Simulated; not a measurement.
# C4Sn2S8Se, r2SCAN: a self-consistent calculation at fixed positions

Program: an electronic-structure code (development build), plane waves with its own PAW datasets. The cell is a crystal's, with a point defect. It was generated, and needn't be a real material.

## Input

Lengths are in Å, energies in eV and positions fractional. Keys for the starting density, mixing and convergence are left out.

```yaml
crystal:
  lattice:
    - [-8.975793, -0.035654, 0.026553]
    - [-0.028062, -4.608654, 3.273791]
    - [0.008785, 4.603987, 3.267148]
  atoms:
    - { symbol: C, position: [0.997166, 0.207122, 0.221524] }
    - { symbol: C, position: [0.492708, 0.189443, 0.191343] }
    - { symbol: C, position: [0.753626, 0.482395, 0.883769] }
    - { symbol: C, position: [0.250441, 0.859255, 0.491392] }
    - { symbol: Sn, position: [0.764374, 0.903846, 0.430259] }
    - { symbol: Sn, position: [0.256496, 0.466416, 0.9167] }
    - { symbol: S, position: [0.943243, 0.109426, 0.649533] }
    - { symbol: S, position: [0.055404, 0.635521, 0.122246] }
    - { symbol: S, position: [0.551254, 0.114428, 0.643334] }
    - { symbol: S, position: [0.440851, 0.641585, 0.086358] }
    - { symbol: S, position: [0.745195, 0.515152, 0.381025] }
    - { symbol: S, position: [0.252351, 0.365386, 0.483955] }
    - { symbol: S, position: [0.750296, 0.970065, 0.094989] }
    - { symbol: S, position: [0.26232, 0.072624, 0.964991] }
    - { symbol: Se, position: [0.457277, 0.725229, 0.712569] }
kpoints:
  mp_grid: { grid: [2, 4, 4], shift: [0.0, 0.0, 0.5] }
magnetization:
  spin_polarized: false
scf:
  occupations: { method: methfessel_paxton, width: 0.0414 }
  lower_state_search: "off"
hamiltonian:
  pseudopotentials: { kind: paw }
  xc: r2scan
basis:
  ecutwfc: 500
```

## Result

- Free energy: -25776.3588 eV per cell, -1718.4239 eV per atom (its zero depends on the PAW datasets)
- Energy extrapolated to zero smearing: -25776.3589 eV per cell
- Valence electrons: 108
- k-points at the start of the run: 16
- Spin: not polarised

Electrons near each atom are the smooth valence density's integral over a sphere (radii in Å: C 1.06, Sn 1.40, S 1.32, Se 1.40). The spheres may overlap, only waves up to 11 Å⁻¹ are summed, and the values aren't ionic charges.

| Atom | Electrons |
|---|---|
| C 1 | 2.87 |
| C 2 | 2.94 |
| C 3 | 2.86 |
| C 4 | 2.95 |
| Sn 5 | 13.30 |
| Sn 6 | 13.15 |
| S 7 | 5.36 |
| S 8 | 5.33 |
| S 9 | 5.26 |
| S 10 | 5.71 |
| S 11 | 5.38 |
| S 12 | 5.23 |
| S 13 | 5.51 |
| S 14 | 5.27 |
| Se 15 | 14.96 |

Long-wave Fourier components of the smooth valence density, as its integral over the cell times exp(-iG·r), in electrons:

| h k l | d, Å | Re | Im |
|---|---|---|---|
| 1 0 0 | 8.976 | -14.5 | -4.32 |
| 0 1 0 | 5.337 | -0.92 | 10.7 |
| 0 0 1 | 5.330 | -0.82 | 6.62 |
| 1 1 0 | 4.606 | -1.66 | 5.99 |
| 0 1 -1 | 4.606 | -10.2 | 0.31 |
| 1 0 1 | 4.583 | 13.3 | -29.9 |
| 1 0 -1 | 4.582 | -11.9 | -2.57 |
| 1 -1 0 | 4.568 | 6.81 | 29.3 |
| 2 0 0 | 4.488 | -13.3 | 10.8 |
| 1 1 -1 | 4.111 | -10.9 | -4.42 |
| 1 -1 1 | 4.085 | -15.4 | -4.48 |
| 2 1 0 | 3.451 | -3.80 | 4.24 |
| 2 0 1 | 3.433 | -5.59 | 6.32 |
| 2 0 -1 | 3.433 | 6.49 | -8.76 |

This state isn't known to be the ground state.
